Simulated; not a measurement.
# F2Ba2O2Pd, PBE: a self-consistent calculation at fixed positions

Program: an electronic-structure code (development build), plane waves with its own PAW datasets. The cell is strained, with displaced atoms. It was generated, and needn't be a real material.

## Input

Lengths are in Å, energies in eV and positions fractional. Keys for the starting density, mixing and convergence are left out.

```yaml
crystal:
  lattice:
    - [0.008177, 4.121515, -0.001193]
    - [4.051834, 0.008177, 0.029604]
    - [1.979784, 2.066869, -6.842389]
  atoms:
    - { symbol: F, position: [0.775359, 0.26516, 0.501865] }
    - { symbol: F, position: [0.240922, 0.699158, 0.53404] }
    - { symbol: Ba, position: [0.384116, 0.356504, 0.275625] }
    - { symbol: Ba, position: [0.633573, 0.658451, 0.717244] }
    - { symbol: O, position: [0.497411, 0.979588, 0.003069] }
    - { symbol: O, position: [0.012459, 0.513753, 0.986776] }
    - { symbol: Pd, position: [0.09858, 0.031829, 0.998391] }
kpoints:
  mp_grid: { grid: [5, 5, 3], shift: [0.0, 0.0, 0.0] }
magnetization:
  spin_polarized: false
scf:
  occupations: { method: gaussian, width: 0.0212 }
  lower_state_search: "off"
hamiltonian:
  pseudopotentials: { kind: paw }
  xc: pbe
basis:
  ecutwfc: 420
```

## Result

- Free energy: -21628.5899 eV per cell, -3089.7986 eV per atom (its zero depends on the PAW datasets)
- Energy extrapolated to zero smearing: -21628.5899 eV per cell
- Valence electrons: 64
- k-points at the start of the run: 38
- Spin: not polarised

Electrons near each atom are the smooth valence density's integral over a sphere (radii in Å: F 0.96, Ba 1.40, O 0.95, Pd 1.40). The spheres may overlap, only waves up to 11 Å⁻¹ are summed, and the values aren't ionic charges.

| Atom | Electrons |
|---|---|
| F 1 | 6.74 |
| F 2 | 6.75 |
| Ba 3 | 7.43 |
| Ba 4 | 7.51 |
| O 5 | 5.87 |
| O 6 | 5.63 |
| Pd 7 | 18.17 |

Long-wave Fourier components of the smooth valence density, as the integral over the cell of the density times exp(-iG·r), in electrons:

| h k l | d, Å | Re | Im |
|---|---|---|---|
| 0 0 1 | 6.856 | 11.7 | 2.03 |
| 1 0 1 | 3.948 | 5.27 | -7.62 |
| 1 0 0 | 3.946 | 5.13 | -8.08 |
| 0 1 0 | 3.901 | 4.79 | -1.57 |
| 0 1 1 | 3.870 | 7.52 | -1.85 |
| 0 0 2 | 3.428 | 25.4 | -2.13 |
| 1 0 2 | 3.062 | 15.3 | -5.90 |
| 1 0 -1 | 3.060 | 13.0 | -8.35 |
| 0 1 -1 | 3.054 | 21.3 | -0.64 |
| 0 1 2 | 3.010 | 17.2 | -2.06 |
| 1 1 1 | 2.895 | -5.15 | -8.38 |
| 1 -1 0 | 2.884 | -2.77 | -2.44 |
| 1 1 0 | 2.677 | 7.92 | -6.97 |
| 1 -1 1 | 2.668 | 9.30 | -6.80 |

This state isn't known to be the ground state.
